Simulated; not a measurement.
# Na2B2Pt2, PBE: a self-consistent calculation at fixed positions

Program: an electronic-structure code (development build), plane waves with its own PAW datasets. The cell is a known structure type with other elements put in, at an estimated volume. It was generated, and needn't be a real material.

## Input

Lengths are in Å, energies in eV and positions fractional. Keys for the starting density, mixing and convergence are left out.

```yaml
crystal:
  lattice:
    - [3.875993, 0.0, 0.0]
    - [0.0, 3.875993, 0.0]
    - [0.0, 0.0, 6.913304]
  atoms:
    - { symbol: Na, position: [0.25, 0.25, 0.618] }
    - { symbol: Na, position: [0.75, 0.75, 0.382] }
    - { symbol: B, position: [0.25, 0.25, 0.217] }
    - { symbol: B, position: [0.75, 0.75, 0.783] }
    - { symbol: Pt, position: [0.75, 0.25, 0.0] }
    - { symbol: Pt, position: [0.25, 0.75, 0.0] }
kpoints:
  mp_grid: { grid: [5, 5, 3], shift: [0.5, 0.5, 0.5] }
magnetization:
  spin_polarized: false
scf:
  occupations: { method: fermi_dirac, width: 0.0165 }
  lower_state_search: "off"
hamiltonian:
  pseudopotentials: { kind: paw }
  xc: pbe
basis:
  ecutwfc: 420
```

## Result

- Free energy: -28329.5261 eV per cell, -4721.5877 eV per atom (its zero depends on the PAW datasets)
- Energy extrapolated to zero smearing: -28329.5243 eV per cell
- Valence electrons: 60
- k-points at the start of the run: 12
- Spin: not polarised

Electrons near each atom are the smooth valence density's integral over a sphere (radii in Å: Na 1.40, B 1.15, Pt 1.40). The spheres may overlap, only waves up to 11 Å⁻¹ are summed, and the values aren't ionic charges.

| Atom | Electrons |
|---|---|
| Na 1 | 8.30 |
| Na 2 | 8.30 |
| B 3 | 2.36 |
| B 4 | 2.36 |
| Pt 5 | 16.96 |
| Pt 6 | 16.96 |

Long-wave Fourier components of the smooth valence density, as its integral over the cell times exp(-iG·r), in electrons:

| h k l | d, Å | Re | Im |
|---|---|---|---|
| 0 0 1 | 6.913 | 21.3 | 0.00 |
| 0 0 2 | 3.457 | 22.4 | 0.00 |
| 0 1 1 | 3.381 | 6.33 | 0.00 |
| 0 1 -1 | 3.381 | -6.33 | 0.00 |
| 1 0 1 | 3.381 | 6.33 | 0.00 |
| 1 0 -1 | 3.381 | -6.33 | 0.00 |
| 1 1 0 | 2.741 | 4.69 | 0.00 |
| 1 -1 0 | 2.741 | -4.69 | 0.00 |
| 0 1 2 | 2.580 | -12.9 | 0.00 |
| 0 1 -2 | 2.580 | 12.9 | 0.00 |
| 1 0 2 | 2.580 | -12.9 | 0.00 |
| 1 0 -2 | 2.580 | 12.9 | 0.00 |
| 1 1 1 | 2.548 | 27.0 | 0.00 |
| 1 1 -1 | 2.548 | 27.0 | 0.00 |

This state isn't known to be the ground state.
